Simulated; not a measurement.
# O3Ag4K4, PBE: a self-consistent calculation at fixed positions

Program: an electronic-structure code (development build), plane waves with its own PAW datasets. The cell is a crystal's, with a point defect. It was generated, and needn't be a real material.

## Input

Lengths are in Å, energies in eV and positions fractional. Keys for the starting density, mixing and convergence are left out.

```yaml
crystal:
  lattice:
    - [-0.014643, -0.014876, 5.427146]
    - [4.924197, -4.957555, 2.713785]
    - [5.006146, 5.024861, -2.740387]
  atoms:
    - { symbol: O, position: [0.260523, 0.205119, 0.207693] }
    - { symbol: O, position: [0.547143, 0.206222, 0.791783] }
    - { symbol: O, position: [0.955457, 0.784684, 0.203928] }
    - { symbol: Ag, position: [0.394745, 0.211867, 0.494835] }
    - { symbol: Ag, position: [0.403108, 0.492781, 0.811025] }
    - { symbol: Ag, position: [0.11144, 0.796159, 0.515179] }
    - { symbol: Ag, position: [0.102604, 0.504535, 0.212427] }
    - { symbol: K, position: [0.743949, 0.175859, 0.173015] }
    - { symbol: K, position: [0.083334, 0.180969, 0.818961] }
    - { symbol: K, position: [0.750881, 0.813065, 0.818228] }
    - { symbol: K, position: [0.423024, 0.834243, 0.171829] }
kpoints:
  mp_grid: { grid: [4, 3, 3], shift: [0.0, 0.0, 0.5] }
magnetization:
  spin_polarized: false
scf:
  occupations: { method: fermi_dirac }
  lower_state_search: "off"
hamiltonian:
  pseudopotentials: { kind: paw }
  xc: pbe
basis:
  ecutwfc: 420
```

## Result

- Free energy: -38214.6824 eV per cell, -3474.0620 eV per atom (its zero depends on the PAW datasets)
- Energy extrapolated to zero smearing: -38214.6819 eV per cell
- Valence electrons: 130
- k-points at the start of the run: 19
- Spin: not polarised

Electrons near each atom are the smooth valence density's integral over a sphere (radii in Å: O 0.95, Ag 1.40, K 1.40). The spheres may overlap, only waves up to 11 Å⁻¹ are summed, and the values aren't ionic charges.

| Atom | Electrons |
|---|---|
| O 1 | 5.60 |
| O 2 | 5.60 |
| O 3 | 5.59 |
| Ag 4 | 18.17 |
| Ag 5 | 18.11 |
| Ag 6 | 17.98 |
| Ag 7 | 18.27 |
| K 8 | 7.88 |
| K 9 | 7.87 |
| K 10 | 7.86 |
| K 11 | 7.88 |

Long-wave Fourier components of the smooth valence density, as its integral over the cell times exp(-iG·r), in electrons:

| h k l | d, Å | Re | Im |
|---|---|---|---|
| 0 0 1 | 7.082 | -5.65 | -4.79 |
| 0 1 0 | 6.987 | -7.53 | -6.04 |
| 0 1 -1 | 4.983 | -15.6 | -0.28 |
| 0 1 1 | 4.965 | -7.83 | -2.21 |
| 1 1 -1 | 4.777 | -0.28 | -33.4 |
| 1 0 -1 | 4.773 | 3.39 | 38.8 |
| 1 0 0 | 4.755 | -1.41 | -34.2 |
| 1 1 0 | 4.752 | -5.62 | 40.5 |
| 0 0 2 | 3.541 | -21.6 | -2.13 |
| 0 2 0 | 3.494 | -23.1 | -1.51 |
| 1 1 -2 | 3.466 | 8.70 | -5.33 |
| 1 0 -2 | 3.462 | -0.45 | 6.47 |
| 1 0 1 | 3.442 | -6.35 | -4.93 |
| 1 1 1 | 3.437 | -1.08 | 6.47 |

This state isn't known to be the ground state.
